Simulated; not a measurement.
# Cl2Sr3O5Co2, PBE: a self-consistent calculation at fixed positions

Program: an electronic-structure code (development build), plane waves with its own PAW datasets. The cell matches entry 1525986 of the Crystallography Open Database, at 1.049 times its volume per atom.

## Input

Lengths are in Å, energies in eV and positions fractional. Keys for the starting density, mixing and convergence are left out.

```yaml
crystal:
  lattice:
    - [-1.97635945, 1.97635945, 12.12809899]
    - [1.97635945, -1.97635945, 12.12809899]
    - [1.97635945, 1.97635945, -12.12809899]
  symmetry: { detect: false, time_reversal: true }
  atoms:
    - { symbol: Cl, position: [0.29297, 0.29297, 0.0] }
    - { symbol: Cl, position: [0.70703, 0.70703, 0.0] }
    - { symbol: Sr, position: [0.15625, 0.15625, 0.0] }
    - { symbol: Sr, position: [0.84375, 0.84375, 0.0] }
    - { symbol: Sr, position: [0.0, 0.0, 0.0] }
    - { symbol: O, position: [0.5, 0.5, 0.0] }
    - { symbol: O, position: [0.08984, 0.58984, 0.5] }
    - { symbol: O, position: [0.58984, 0.08984, 0.5] }
    - { symbol: O, position: [0.91016, 0.41016, 0.5] }
    - { symbol: O, position: [0.41016, 0.91016, 0.5] }
    - { symbol: Co, position: [0.41992, 0.41992, 0.0], spin: 3.0 }
    - { symbol: Co, position: [0.58008, 0.58008, 0.0], spin: 3.0 }
kpoints:
  mp_grid: { grid: [5, 5, 6], shift: [0.0, 0.0, 0.5] }
magnetization:
  spin_polarized: true
scf:
  occupations: { method: fermi_dirac, width: 0.0794 }
  lower_state_search: standard
hamiltonian:
  pseudopotentials: { kind: paw }
  xc: pbe
basis:
  ecutwfc: 420
```

## Result

- Free energy: -25892.3154 eV per cell, -2157.6930 eV per atom (its zero depends on the PAW datasets)
- Energy extrapolated to zero smearing: -25892.2247 eV per cell
- Valence electrons: 108
- k-points at the start of the run: 75
- Spin: collinear
- Total spin moment of the cell: about 0.0 μB

Electrons near each atom are the smooth valence density's integral over a sphere (radii in Å: Cl 1.28, Sr 1.40, O 0.95, Co 1.39). The spheres may overlap, only waves up to 11 Å⁻¹ are summed, and the values aren't ionic charges. The spin moments are the program's own, from other spheres that don't overlap.

| Atom | Electrons | Spin moment, μB |
|---|---|---|
| Cl 1 | 6.26 | 0.02 |
| Cl 2 | 6.26 | -0.02 |
| Sr 3 | 8.07 | 0.00 |
| Sr 4 | 8.07 | 0.00 |
| Sr 5 | 7.97 | 0.00 |
| O 6 | 5.63 | 0.00 |
| O 7 | 5.63 | -0.17 |
| O 8 | 5.63 | -0.17 |
| O 9 | 5.63 | 0.17 |
| O 10 | 5.63 | 0.17 |
| Co 11 | 16.91 | 2.17 |
| Co 12 | 16.91 | -2.17 |

Long-wave Fourier components of the smooth valence density, as its integral over the cell times exp(-iG·r), in electrons:

| h k l | d, Å | Re | Im |
|---|---|---|---|
| 1 1 -1 | 12.128 | 24.4 | 0.00 |
| 2 2 -2 | 6.064 | -19.6 | 0.00 |
| 3 3 -3 | 4.043 | -24.6 | 0.00 |
| 0 1 0 | 3.901 | -19.1 | 0.00 |
| 0 1 -1 | 3.901 | -19.1 | 0.00 |
| 1 0 0 | 3.901 | -19.1 | 0.00 |
| 1 0 -1 | 3.901 | -19.1 | 0.00 |
| 1 2 -1 | 3.551 | -5.67 | 0.00 |
| 1 2 -2 | 3.551 | -5.67 | 0.00 |
| 2 1 -1 | 3.551 | -5.67 | 0.00 |
| 2 1 -2 | 3.551 | -5.67 | 0.00 |
| 2 3 -3 | 3.064 | 15.1 | 0.00 |
| 2 3 -2 | 3.064 | 15.1 | 0.00 |
| 3 2 -2 | 3.064 | 15.1 | 0.00 |

This state isn't known to be the ground state.
